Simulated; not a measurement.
# Bi2Se2Te, PBEsol: a self-consistent calculation at fixed positions

Program: an electronic-structure code (development build), plane waves with its own PAW datasets. The cell matches entry 9004849 of the Crystallography Open Database, at 1.041 times its volume per atom.

## Input

Lengths are in Å, energies in eV and positions fractional. Keys for the starting density, mixing and convergence are left out.

```yaml
crystal:
  lattice:
    - [4.239601, 0.0, 0.0]
    - [-2.119801, 3.671608, 0.0]
    - [-2.119801, 1.223869, 9.843751]
  atoms:
    - { symbol: Bi, position: [0.39806, 0.60194, 0.19418] }
    - { symbol: Bi, position: [0.60194, 0.39806, 0.80582] }
    - { symbol: Se, position: [0.2116, 0.7884, 0.6348] }
    - { symbol: Se, position: [0.7884, 0.2116, 0.3652] }
    - { symbol: Te, position: [0.0, 0.0, 0.0] }
kpoints:
  mp_grid: { grid: [5, 5, 2], shift: [0.0, 0.0, 0.5] }
magnetization:
  spin_polarized: false
scf:
  occupations: { method: gaussian, width: 0.0125 }
  lower_state_search: "off"
hamiltonian:
  pseudopotentials: { kind: paw }
  xc: pbesol
basis:
  ecutwfc: 420
```

## Result

- Free energy: -42235.1264 eV per cell, -8447.0253 eV per atom (its zero depends on the PAW datasets)
- Energy extrapolated to zero smearing: -42235.1264 eV per cell
- Valence electrons: 78
- k-points at the start of the run: 15
- Spin: not polarised

Electrons near each atom are the smooth valence density's integral over a sphere (radii in Å: Bi 1.40, Se 1.40, Te 1.40). The spheres may overlap, only waves up to 11 Å⁻¹ are summed, and the values aren't ionic charges.

| Atom | Electrons |
|---|---|
| Bi 1 | 12.66 |
| Bi 2 | 12.66 |
| Se 3 | 14.80 |
| Se 4 | 14.80 |
| Te 5 | 14.17 |

Long-wave Fourier components of the smooth valence density, as its integral over the cell times exp(-iG·r), in electrons:

| h k l | d, Å | Re | Im |
|---|---|---|---|
| 0 0 1 | 9.844 | 4.25 | 0.00 |
| 0 0 2 | 4.922 | -7.89 | 0.00 |
| 0 1 0 | 3.644 | 1.66 | 0.00 |
| 1 0 0 | 3.644 | 1.66 | 0.00 |
| 1 -1 -1 | 3.644 | 1.66 | 0.00 |
| 0 1 1 | 3.563 | -5.28 | 0.00 |
| 1 0 -1 | 3.563 | -5.28 | 0.00 |
| 1 -1 0 | 3.563 | -5.28 | 0.00 |
| 0 1 -1 | 3.288 | 8.86 | 0.00 |
| 1 -1 -2 | 3.288 | 8.87 | 0.00 |
| 1 0 1 | 3.288 | 8.86 | 0.00 |
| 0 0 3 | 3.281 | 14.2 | 0.00 |
| 0 1 2 | 3.118 | 46.7 | 0.00 |
| 1 0 -2 | 3.118 | 46.7 | 0.00 |

This state isn't known to be the ground state.
